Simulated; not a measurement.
# Pt2Cl8K4, r2SCAN: a self-consistent calculation at fixed positions

Program: an electronic-structure code (development build), plane waves with its own PAW datasets. The cell is a slab in vacuum. It was generated, and needn't be a real material.

## Input

Lengths are in Å, energies in eV and positions fractional. Keys for the starting density, mixing and convergence are left out.

```yaml
crystal:
  lattice:
    - [6.852335, 0.0, 0.0]
    - [-0.008003, 4.205161, 0.0]
    - [0.0, 0.0, 29.53383844]
  atoms:
    - { symbol: Pt, position: [0.516236, 0.429469, 0.4073896] }
    - { symbol: Pt, position: [0.529765, 0.354886, 0.64897993] }
    - { symbol: Cl, position: [0.279556, 0.461948, 0.46624199] }
    - { symbol: Cl, position: [0.31977, 0.333053, 0.71219454] }
    - { symbol: Cl, position: [0.770201, 0.410988, 0.46794894] }
    - { symbol: Cl, position: [0.767488, 0.360906, 0.70428863] }
    - { symbol: Cl, position: [0.744796, 0.414271, 0.34492275] }
    - { symbol: Cl, position: [0.803138, 0.36453, 0.58687426] }
    - { symbol: Cl, position: [0.275768, 0.431482, 0.34565599] }
    - { symbol: Cl, position: [0.281192, 0.345894, 0.59797447] }
    - { symbol: K, position: [0.487443, 0.972133, 0.28780546] }
    - { symbol: K, position: [0.536881, 0.903547, 0.53445042] }
    - { symbol: K, position: [0.010266, 0.9273, 0.40880163] }
    - { symbol: K, position: [0.023422, 0.851651, 0.65133392] }
kpoints:
  mp_grid: { grid: [3, 4, 1], shift: [0.5, 0.0, 0.0] }
magnetization:
  spin_polarized: false
scf:
  occupations: { method: fermi_dirac }
  lower_state_search: "off"
hamiltonian:
  pseudopotentials: { kind: paw }
  xc: r2scan
efield:
  axis: 3
  dipole_correction: true
basis:
  ecutwfc: 500
```

## Result

- Free energy: -39930.6390 eV per cell, -2852.1885 eV per atom (its zero depends on the PAW datasets)
- Energy extrapolated to zero smearing: -39930.5429 eV per cell
- Valence electrons: 128
- k-points at the start of the run: 7
- Spin: not polarised

Electrons near each atom are the smooth valence density's integral over a sphere (radii in Å: Pt 1.40, Cl 1.28, K 1.40). The spheres may overlap, only waves up to 11 Å⁻¹ are summed, and the values aren't ionic charges.

| Atom | Electrons |
|---|---|
| Pt 1 | 16.81 |
| Pt 2 | 16.90 |
| Cl 3 | 6.22 |
| Cl 4 | 6.16 |
| Cl 5 | 6.19 |
| Cl 6 | 6.23 |
| Cl 7 | 6.24 |
| Cl 8 | 6.19 |
| Cl 9 | 6.24 |
| Cl 10 | 6.31 |
| K 11 | 7.82 |
| K 12 | 7.81 |
| K 13 | 7.81 |
| K 14 | 7.82 |

Long-wave Fourier components of the smooth valence density, as its integral over the cell times exp(-iG·r), in electrons:

| h k l | d, Å | Re | Im |
|---|---|---|---|
| 0 0 1 | 29.534 | -85.8 | 7.05 |
| 0 0 2 | 14.767 | 3.88 | -1.62 |
| 0 0 3 | 9.845 | 40.9 | -12.9 |
| 0 0 4 | 7.383 | -29.7 | 21.8 |
| 1 0 0 | 6.852 | -34.4 | 4.72 |
| 1 0 1 | 6.675 | 19.9 | -0.88 |
| 1 0 -1 | 6.675 | 23.4 | -7.60 |
| 1 0 2 | 6.216 | 3.37 | 1.17 |
| 1 0 -2 | 6.216 | -0.65 | 3.87 |
| 0 0 5 | 5.907 | 4.33 | -17.2 |
| 1 0 3 | 5.624 | -10.7 | -1.98 |
| 1 0 -3 | 5.624 | -9.62 | 1.69 |
| 1 0 4 | 5.023 | 2.23 | -1.02 |
| 1 0 -4 | 5.023 | 3.58 | -0.34 |

This state isn't known to be the ground state.
